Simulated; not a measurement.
# B4Lu2P3Si3, PBE: a self-consistent calculation at fixed positions

Program: an electronic-structure code (development build), plane waves with its own PAW datasets. The cell is a stack of two films. It was generated, and needn't be a real material.

## Input

Lengths are in Å, energies in eV and positions fractional. Keys for the starting density, mixing and convergence are left out.

```yaml
crystal:
  lattice:
    - [3.440884, -0.017623, -0.120956]
    - [-1.70518, -2.959968, 0.064072]
    - [-0.618416, -0.021215, 17.272271]
  atoms:
    - { symbol: B, position: [0.878664, 0.149831, 0.139037] }
    - { symbol: B, position: [0.91217, 0.193457, 0.319503] }
    - { symbol: B, position: [0.550426, 0.52213, 0.13907] }
    - { symbol: B, position: [0.526772, 0.502556, 0.319916] }
    - { symbol: Lu, position: [0.232289, 0.812476, 0.047368] }
    - { symbol: Lu, position: [0.195414, 0.824292, 0.225702] }
    - { symbol: P, position: [0.191977, 0.523479, 0.505239] }
    - { symbol: P, position: [0.86972, 0.886306, 0.709414] }
    - { symbol: P, position: [0.547512, 0.180246, 0.899358] }
    - { symbol: Si, position: [0.558374, 0.220004, 0.465898] }
    - { symbol: Si, position: [0.237867, 0.557857, 0.655556] }
    - { symbol: Si, position: [0.885475, 0.859526, 0.84655] }
kpoints:
  mp_grid: { grid: [6, 6, 1], shift: [0.5, 0.0, 0.5] }
magnetization:
  spin_polarized: false
scf:
  occupations: { method: fermi_dirac }
  lower_state_search: "off"
hamiltonian:
  pseudopotentials: { kind: paw }
  xc: pbe
basis:
  ecutwfc: 420
```

## Result

- Free energy: -34261.1040 eV per cell, -2855.0920 eV per atom (its zero depends on the PAW datasets)
- Energy extrapolated to zero smearing: -34261.0135 eV per cell
- Valence electrons: 89
- k-points at the start of the run: 18
- Spin: not polarised

Electrons near each atom are the smooth valence density's integral over a sphere (radii in Å: B 1.15, Lu 1.40, P 1.39, Si 1.40). The spheres may overlap, only waves up to 11 Å⁻¹ are summed, and the values aren't ionic charges.

| Atom | Electrons |
|---|---|
| B 1 | 3.02 |
| B 2 | 2.70 |
| B 3 | 3.04 |
| B 4 | 2.72 |
| Lu 5 | 23.17 |
| Lu 6 | 23.42 |
| P 7 | 5.19 |
| P 8 | 5.06 |
| P 9 | 5.01 |
| Si 10 | 4.02 |
| Si 11 | 3.81 |
| Si 12 | 3.91 |

Long-wave Fourier components of the smooth valence density, as its integral over the cell times exp(-iG·r), in electrons:

| h k l | d, Å | Re | Im |
|---|---|---|---|
| 0 0 1 | 17.240 | 22.7 | -28.2 |
| 0 0 2 | 8.620 | -5.00 | -18.4 |
| 0 0 3 | 5.747 | -0.04 | 2.25 |
| 0 0 4 | 4.310 | 19.9 | -4.28 |
| 0 0 5 | 3.448 | 2.90 | -30.1 |
| 1 0 0 | 2.986 | 7.18 | -30.7 |
| 1 0 -1 | 2.973 | 21.7 | -11.0 |
| 0 1 0 | 2.969 | 13.0 | 28.9 |
| 1 -1 0 | 2.959 | -24.8 | -18.1 |
| 1 -1 -1 | 2.948 | -1.85 | -27.5 |
| 0 1 1 | 2.927 | 26.6 | 9.71 |
| 0 1 -1 | 2.924 | -6.39 | 23.5 |
| 1 0 1 | 2.913 | -18.4 | -20.4 |
| 1 -1 1 | 2.887 | -27.6 | 3.82 |

This state isn't known to be the ground state.
